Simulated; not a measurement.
# Pr2O2Br2, PBEsol: a self-consistent calculation at fixed positions

Program: an electronic-structure code (development build), plane waves with its own PAW datasets. The cell is a known structure type with other elements put in, then strained and with its atoms displaced. It was generated, and needn't be a real material.

## Input

Lengths are in Å, energies in eV and positions fractional. Keys for the starting density, mixing and convergence are left out.

```yaml
crystal:
  lattice:
    - [4.27707, 0.01178, -0.000957]
    - [0.01178, 4.295263, 0.003493]
    - [-0.00162, 0.005914, 7.276994]
  atoms:
    - { symbol: Pr, position: [0.922597, 0.54037, 0.183289] }
    - { symbol: Pr, position: [0.433508, 0.956214, 0.805248] }
    - { symbol: O, position: [0.987309, 0.963726, 0.02246] }
    - { symbol: O, position: [0.482906, 0.499403, 0.999781] }
    - { symbol: Br, position: [0.994202, 0.502611, 0.648168] }
    - { symbol: Br, position: [0.50989, 0.939397, 0.392754] }
kpoints:
  mp_grid: { grid: [4, 4, 3], shift: [0.5, 0.0, 0.0] }
magnetization:
  spin_polarized: false
scf:
  occupations: { method: fermi_dirac }
  lower_state_search: "off"
hamiltonian:
  pseudopotentials: { kind: paw }
  xc: pbesol
basis:
  ecutwfc: 420
```

## Result

- Free energy: -20286.9634 eV per cell, -3381.1606 eV per atom (its zero depends on the PAW datasets)
- Energy extrapolated to zero smearing: -20286.4508 eV per cell
- Valence electrons: 52
- k-points at the start of the run: 24
- Spin: not polarised

Electrons near each atom are the smooth valence density's integral over a sphere (radii in Å: Pr 1.40, O 0.95, Br 1.40). The spheres may overlap, only waves up to 11 Å⁻¹ are summed, and the values aren't ionic charges.

| Atom | Electrons |
|---|---|
| Pr 1 | 10.42 |
| Pr 2 | 10.31 |
| O 3 | 5.58 |
| O 4 | 5.56 |
| Br 5 | 6.12 |
| Br 6 | 6.13 |

Long-wave Fourier components of the smooth valence density, as its integral over the cell times exp(-iG·r), in electrons:

| h k l | d, Å | Re | Im |
|---|---|---|---|
| 0 0 1 | 7.277 | 11.4 | 0.55 |
| 0 1 0 | 4.295 | -0.52 | 7.32 |
| 1 0 0 | 4.277 | -0.25 | 0.81 |
| 0 1 1 | 3.702 | -0.34 | 8.01 |
| 0 1 -1 | 3.696 | -2.02 | -5.33 |
| 1 0 -1 | 3.688 | -4.89 | 7.01 |
| 1 0 1 | 3.687 | 6.96 | -7.09 |
| 0 0 2 | 3.639 | -0.44 | -2.08 |
| 1 1 0 | 3.039 | -6.81 | -4.08 |
| 1 -1 0 | 3.022 | -6.32 | -3.76 |
| 1 1 1 | 2.805 | 10.1 | 0.57 |
| 1 1 -1 | 2.804 | 6.67 | 1.09 |
| 1 -1 -1 | 2.793 | 10.3 | -0.08 |
| 1 -1 1 | 2.790 | 6.73 | -5.12 |

This state isn't known to be the ground state.
